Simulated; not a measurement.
# V4F8, r2SCAN: a self-consistent calculation at fixed positions

Program: an electronic-structure code (development build), plane waves with its own PAW datasets. The cell is a known structure type with other elements put in, at an estimated volume. It was generated, and needn't be a real material.

## Input

Lengths are in Å, energies in eV and positions fractional. Keys for the starting density, mixing and convergence are left out.

```yaml
crystal:
  lattice:
    - [4.42822685, 0.0, 0.0]
    - [0.0, 8.85645369, 0.0]
    - [0.0, 0.0, 2.97739105]
  atoms:
    - { symbol: V, position: [0.0, 0.0, 0.0] }
    - { symbol: V, position: [0.0, 0.5, 0.0] }
    - { symbol: V, position: [0.5, 0.25, 0.5] }
    - { symbol: V, position: [0.5, 0.75, 0.5] }
    - { symbol: F, position: [0.307, 0.1535, 0.0] }
    - { symbol: F, position: [0.307, 0.6535, 0.0] }
    - { symbol: F, position: [0.193, 0.4035, 0.5] }
    - { symbol: F, position: [0.193, 0.9035, 0.5] }
    - { symbol: F, position: [0.693, 0.3465, 0.0] }
    - { symbol: F, position: [0.693, 0.8465, 0.0] }
    - { symbol: F, position: [0.807, 0.0965, 0.5] }
    - { symbol: F, position: [0.807, 0.5965, 0.5] }
kpoints:
  mp_grid: { grid: [4, 2, 6], shift: [0.0, 0.5, 0.0] }
magnetization:
  spin_polarized: true
scf:
  occupations: { method: fermi_dirac }
hamiltonian:
  pseudopotentials: { kind: paw }
  xc: r2scan
basis:
  ecutwfc: 500
```

## Result

- Free energy: -18155.8029 eV per cell, -1512.9836 eV per atom (its zero depends on the PAW datasets)
- Energy extrapolated to zero smearing: -18155.8029 eV per cell
- Valence electrons: 108
- k-points at the start of the run: 24 (the crystal's symmetry wasn't imposed)
- Spin: collinear
- Total spin moment of the cell: about 0.0 μB

Electrons near each atom are the smooth valence density's integral over a sphere (radii in Å: V 1.40, F 0.96). The spheres may overlap, only waves up to 11 Å⁻¹ are summed, and the values aren't ionic charges. The spin moments are the program's own, from other spheres that don't overlap.

| Atom | Electrons | Spin moment, μB |
|---|---|---|
| V 1 | 13.46 | -2.07 |
| V 2 | 13.46 | -2.07 |
| V 3 | 13.46 | 2.07 |
| V 4 | 13.46 | 2.07 |
| F 5 | 6.90 | 0.02 |
| F 6 | 6.90 | 0.02 |
| F 7 | 6.90 | -0.02 |
| F 8 | 6.90 | -0.02 |
| F 9 | 6.90 | 0.02 |
| F 10 | 6.90 | 0.02 |
| F 11 | 6.90 | -0.02 |
| F 12 | 6.90 | -0.02 |

Long-wave Fourier components of the smooth valence density, as its integral over the cell times exp(-iG·r), in electrons:

| h k l | d, Å | Re | Im |
|---|---|---|---|
| 1 2 0 | 3.131 | 40.2 | 0.00 |
| 1 -2 0 | 3.131 | 40.2 | 0.00 |
| 1 0 1 | 2.471 | 15.6 | 0.00 |
| 1 0 -1 | 2.471 | 15.6 | 0.00 |
| 0 2 1 | 2.471 | 15.6 | 0.00 |
| 0 2 -1 | 2.471 | 15.6 | 0.00 |
| 2 0 0 | 2.214 | -0.42 | 0.00 |
| 0 4 0 | 2.214 | -0.42 | 0.00 |
| 1 2 1 | 2.158 | -30.5 | 0.00 |
| 1 2 -1 | 2.158 | -30.5 | 0.00 |
| 1 -2 1 | 2.158 | 30.5 | 0.00 |
| 1 -2 -1 | 2.158 | 30.5 | 0.00 |
| 2 2 0 | 1.980 | 19.6 | 0.00 |
| 2 -2 0 | 1.980 | -19.6 | 0.00 |

This state isn't known to be the ground state.
